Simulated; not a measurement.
# Mn2Ge2Ho, PBE: a self-consistent calculation at fixed positions

Program: an electronic-structure code (development build), plane waves with its own PAW datasets. The cell is a known structure type with other elements put in, then strained and with its atoms displaced. It was generated, and needn't be a real material.

## Input

Lengths are in Å, energies in eV and positions fractional. Keys for the starting density, mixing and convergence are left out.

```yaml
crystal:
  lattice:
    - [0.064904, 3.991658, 0.026868]
    - [4.060167, 0.064904, 0.038932]
    - [2.010964, 1.99269, -5.298108]
  atoms:
    - { symbol: Mn, position: [0.768777, 0.252838, 0.497385] }
    - { symbol: Mn, position: [0.239737, 0.745523, 0.496862] }
    - { symbol: Ge, position: [0.365529, 0.367552, 0.247377] }
    - { symbol: Ge, position: [0.634445, 0.629469, 0.746778] }
    - { symbol: Ho, position: [0.999893, 0.0041, 0.996811] }
kpoints:
  mp_grid: { grid: [5, 5, 4], shift: [0.5, 0.5, 0.5] }
magnetization:
  spin_polarized: false
scf:
  occupations: { method: fermi_dirac }
  lower_state_search: "off"
hamiltonian:
  pseudopotentials: { kind: paw }
  xc: pbe
basis:
  ecutwfc: 420
```

## Result

- Free energy: -27705.9892 eV per cell, -5541.1978 eV per atom (its zero depends on the PAW datasets)
- Energy extrapolated to zero smearing: -27705.5386 eV per cell
- Valence electrons: 79
- k-points at the start of the run: 50
- Spin: not polarised

Electrons near each atom are the smooth valence density's integral over a sphere (radii in Å: Mn 1.40, Ge 1.40, Ho 1.40). The spheres may overlap, only waves up to 11 Å⁻¹ are summed, and the values aren't ionic charges.

| Atom | Electrons |
|---|---|
| Mn 1 | 14.69 |
| Mn 2 | 14.69 |
| Ge 3 | 13.34 |
| Ge 4 | 13.34 |
| Ho 5 | 18.94 |

Long-wave Fourier components of the smooth valence density, as the integral over the cell of the density times exp(-iG·r), in electrons:

| h k l | d, Å | Re | Im |
|---|---|---|---|
| 0 0 1 | 5.330 | -8.73 | -0.12 |
| 0 1 0 | 3.817 | 0.22 | -0.55 |
| 0 1 1 | 3.769 | 0.21 | -0.52 |
| 1 0 0 | 3.753 | 3.26 | -0.05 |
| 1 0 1 | 3.721 | -2.89 | 0.04 |
| 1 1 1 | 2.892 | 11.9 | 0.53 |
| 1 -1 0 | 2.800 | 11.6 | 0.81 |
| 0 1 -1 | 2.699 | 26.3 | -0.70 |
| 1 0 -1 | 2.671 | 24.2 | -0.41 |
| 0 0 2 | 2.665 | 13.5 | 0.53 |
| 0 1 2 | 2.649 | 24.1 | 0.72 |
| 1 0 2 | 2.637 | 26.1 | 0.96 |
| 1 1 0 | 2.567 | 28.9 | -0.72 |
| 1 1 2 | 2.518 | 31.7 | 0.51 |

This state isn't known to be the ground state. Spin polarisation was switched off, and a magnetic state may lie much lower.
